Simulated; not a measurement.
# BrTl2O4Yb, r2SCAN: a self-consistent calculation at fixed positions

Program: an electronic-structure code (development build), plane waves with its own PAW datasets. The cell is a known structure type with other elements put in, at an estimated volume. It was generated, and needn't be a real material.

## Input

Lengths are in Å, energies in eV and positions fractional. Keys for the starting density, mixing and convergence are left out.

```yaml
crystal:
  lattice:
    - [3.830702, 0.0, 0.0]
    - [0.0, 3.830702, 0.0]
    - [0.0, 0.0, 9.086833]
  atoms:
    - { symbol: Br, position: [0.0, 0.0, 0.5] }
    - { symbol: Tl, position: [0.5, 0.5, 0.7293] }
    - { symbol: Tl, position: [0.5, 0.5, 0.2707] }
    - { symbol: O, position: [0.5, 0.0, 0.851] }
    - { symbol: O, position: [0.0, 0.5, 0.851] }
    - { symbol: O, position: [0.5, 0.0, 0.149] }
    - { symbol: O, position: [0.0, 0.5, 0.149] }
    - { symbol: Yb, position: [0.0, 0.0, 0.0] }
kpoints:
  mp_grid: { grid: [5, 5, 2], shift: [0.5, 0.5, 0.5] }
magnetization:
  spin_polarized: false
scf:
  occupations: { method: fermi_dirac }
  lower_state_search: standard
hamiltonian:
  pseudopotentials: { kind: paw }
  xc: r2scan
basis:
  ecutwfc: 500
```

## Result

- Free energy: -41790.3352 eV per cell, -5223.7919 eV per atom (its zero depends on the PAW datasets)
- Energy extrapolated to zero smearing: -41790.2314 eV per cell
- Valence electrons: 81
- k-points at the start of the run: 6
- Spin: not polarised

Electrons near each atom are the smooth valence density's integral over a sphere (radii in Å: Br 1.40, Tl 1.40, O 0.95, Yb 1.40). The spheres may overlap, only waves up to 11 Å⁻¹ are summed, and the values aren't ionic charges.

| Atom | Electrons |
|---|---|
| Br 1 | 6.01 |
| Tl 2 | 11.24 |
| Tl 3 | 11.24 |
| O 4 | 5.66 |
| O 5 | 5.66 |
| O 6 | 5.66 |
| O 7 | 5.66 |
| Yb 8 | 22.02 |

Long-wave Fourier components of the smooth valence density, as its integral over the cell times exp(-iG·r), in electrons:

| h k l | d, Å | Re | Im |
|---|---|---|---|
| 0 0 1 | 9.087 | 27.2 | 0.00 |
| 0 0 2 | 4.543 | -0.31 | 0.00 |
| 0 1 0 | 3.831 | 5.70 | 0.00 |
| 1 0 0 | 3.831 | 5.70 | 0.00 |
| 0 1 1 | 3.530 | 16.2 | 0.00 |
| 0 1 -1 | 3.530 | 16.2 | 0.00 |
| 1 0 1 | 3.530 | 16.2 | 0.00 |
| 1 0 -1 | 3.530 | 16.2 | 0.00 |
| 0 0 3 | 3.029 | 1.60 | 0.00 |
| 0 1 2 | 2.929 | 31.8 | 0.00 |
| 0 1 -2 | 2.929 | 31.8 | 0.00 |
| 1 0 2 | 2.929 | 31.8 | 0.00 |
| 1 0 -2 | 2.929 | 31.8 | 0.00 |
| 1 1 0 | 2.709 | 13.1 | 0.00 |

This state isn't known to be the ground state.
